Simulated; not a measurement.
# MnSb2O6, r2SCAN: a self-consistent calculation at fixed positions

Program: an electronic-structure code (development build), plane waves with its own PAW datasets. The cell is a slab in vacuum. It was generated, and needn't be a real material.

## Input

Lengths are in Å, energies in eV and positions fractional. Keys for the starting density, mixing and convergence are left out.

```yaml
crystal:
  lattice:
    - [4.596626, 0.0, 0.0]
    - [0.00419, -5.12566, 0.0]
    - [0.0, 0.0, 13.90109]
  atoms:
    - { symbol: Mn, position: [0.037784, 0.601067, 0.252897] }
    - { symbol: Sb, position: [0.477435, 0.064228, 0.164021] }
    - { symbol: Sb, position: [0.488177, 0.555002, 0.049976] }
    - { symbol: O, position: [0.236459, 0.265558, 0.054969] }
    - { symbol: O, position: [0.229792, 0.793874, 0.150964] }
    - { symbol: O, position: [0.276238, 0.256802, 0.255697] }
    - { symbol: O, position: [0.70209, 0.884648, 0.05731] }
    - { symbol: O, position: [0.787481, 0.36873, 0.156688] }
    - { symbol: O, position: [0.812853, 0.91599, 0.262825] }
kpoints:
  mp_grid: { grid: [4, 4, 1], shift: [0.0, 0.5, 0.0] }
magnetization:
  spin_polarized: false
scf:
  occupations: { method: fermi_dirac }
  lower_state_search: "off"
hamiltonian:
  pseudopotentials: { kind: paw }
  xc: r2scan
basis:
  ecutwfc: 500
```

## Result

- Free energy: -20303.0068 eV per cell, -2255.8896 eV per atom (its zero depends on the PAW datasets)
- Energy extrapolated to zero smearing: -20302.8684 eV per cell
- Valence electrons: 81
- k-points at the start of the run: 8
- Spin: not polarised

Electrons near each atom are the smooth valence density's integral over a sphere (radii in Å: Mn 1.40, Sb 1.40, O 0.95). The spheres may overlap, only waves up to 11 Å⁻¹ are summed, and the values aren't ionic charges.

| Atom | Electrons |
|---|---|
| Mn 1 | 14.42 |
| Sb 2 | 14.00 |
| Sb 3 | 13.42 |
| O 4 | 5.69 |
| O 5 | 5.86 |
| O 6 | 5.70 |
| O 7 | 5.70 |
| O 8 | 5.60 |
| O 9 | 5.54 |

Long-wave Fourier components of the smooth valence density, as its integral over the cell times exp(-iG·r), in electrons:

| h k l | d, Å | Re | Im |
|---|---|---|---|
| 0 0 1 | 13.901 | 38.2 | -57.2 |
| 0 0 2 | 6.950 | -15.9 | -35.6 |
| 0 1 0 | 5.126 | -4.47 | 3.43 |
| 0 1 1 | 4.809 | -0.65 | 0.84 |
| 0 1 -1 | 4.809 | -5.26 | -0.11 |
| 0 0 3 | 4.634 | -7.18 | 1.28 |
| 1 0 0 | 4.597 | -8.48 | -5.91 |
| 1 0 1 | 4.364 | -21.0 | -3.53 |
| 1 0 -1 | 4.364 | -11.6 | -0.77 |
| 0 1 2 | 4.125 | -5.46 | -3.56 |
| 0 1 -2 | 4.125 | -2.33 | 1.51 |
| 1 0 2 | 3.834 | -19.6 | 17.1 |
| 1 0 -2 | 3.834 | -15.1 | -11.9 |
| 0 0 4 | 3.475 | 12.5 | -7.31 |

This state isn't known to be the ground state.
